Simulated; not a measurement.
# Cs4Sn2As4, PBE: a self-consistent calculation at fixed positions

Program: an electronic-structure code (development build), plane waves with its own PAW datasets. The cell is strained, with displaced atoms. It was generated, and needn't be a real material.

## Input

Lengths are in Å, energies in eV and positions fractional. Keys for the starting density, mixing and convergence are left out.

```yaml
crystal:
  lattice:
    - [-0.021456, -0.003545, 7.099062]
    - [7.345883, -4.074536, 3.528888]
    - [7.28177, 3.912348, -3.574117]
  atoms:
    - { symbol: Cs, position: [0.351106, 1.3e-05, 0.66505] }
    - { symbol: Cs, position: [0.674035, 0.023158, 0.308127] }
    - { symbol: Cs, position: [0.191046, 0.670966, 0.062389] }
    - { symbol: Cs, position: [0.841669, 0.313258, 0.978426] }
    - { symbol: Sn, position: [0.237045, 0.490657, 0.496119] }
    - { symbol: Sn, position: [0.735596, 0.517993, 0.511048] }
    - { symbol: As, position: [0.339988, 0.721011, 0.438509] }
    - { symbol: As, position: [0.682952, 0.204541, 0.619061] }
    - { symbol: As, position: [0.104624, 0.438049, 0.731912] }
    - { symbol: As, position: [0.787589, 0.569477, 0.216997] }
kpoints:
  mp_grid: { grid: [4, 3, 3], shift: [0.0, 0.0, 0.0] }
magnetization:
  spin_polarized: false
scf:
  occupations: { method: fermi_dirac }
  lower_state_search: "off"
hamiltonian:
  pseudopotentials: { kind: paw }
  xc: pbe
basis:
  ecutwfc: 420
```

## Result

- Free energy: -54158.1074 eV per cell, -5415.8107 eV per atom (its zero depends on the PAW datasets)
- Energy extrapolated to zero smearing: -54158.1051 eV per cell
- Valence electrons: 124
- k-points at the start of the run: 19
- Spin: not polarised

Electrons near each atom are the smooth valence density's integral over a sphere (radii in Å: Cs 1.40, Sn 1.40, As 1.40). The spheres may overlap, only waves up to 11 Å⁻¹ are summed, and the values aren't ionic charges.

| Atom | Electrons |
|---|---|
| Cs 1 | 6.69 |
| Cs 2 | 6.68 |
| Cs 3 | 6.70 |
| Cs 4 | 6.70 |
| Sn 5 | 12.34 |
| Sn 6 | 12.63 |
| As 7 | 14.32 |
| As 8 | 13.96 |
| As 9 | 14.35 |
| As 10 | 13.94 |

Long-wave Fourier components of the smooth valence density, as its integral over the cell times exp(-iG·r), in electrons:

| h k l | d, Å | Re | Im |
|---|---|---|---|
| 0 1 1 | 7.312 | 38.8 | 1.18 |
| 0 1 0 | 7.072 | -40.9 | 0.26 |
| 0 0 1 | 6.943 | -39.1 | 2.78 |
| 1 0 -1 | 6.402 | 5.08 | 0.21 |
| 1 1 0 | 6.371 | 1.42 | -2.90 |
| 1 1 -1 | 5.307 | 0.67 | 0.23 |
| 1 0 0 | 5.302 | 0.08 | 5.61 |
| 1 -1 -1 | 4.332 | 19.3 | 3.58 |
| 1 2 0 | 4.316 | 25.5 | 13.3 |
| 1 0 -2 | 4.275 | -22.6 | -8.73 |
| 1 1 1 | 4.254 | -17.0 | -8.21 |
| 0 2 1 | 4.201 | -29.2 | 6.35 |
| 0 1 2 | 4.121 | -23.4 | 10.1 |
| 1 -1 -2 | 4.030 | 11.0 | -1.64 |

This state isn't known to be the ground state.
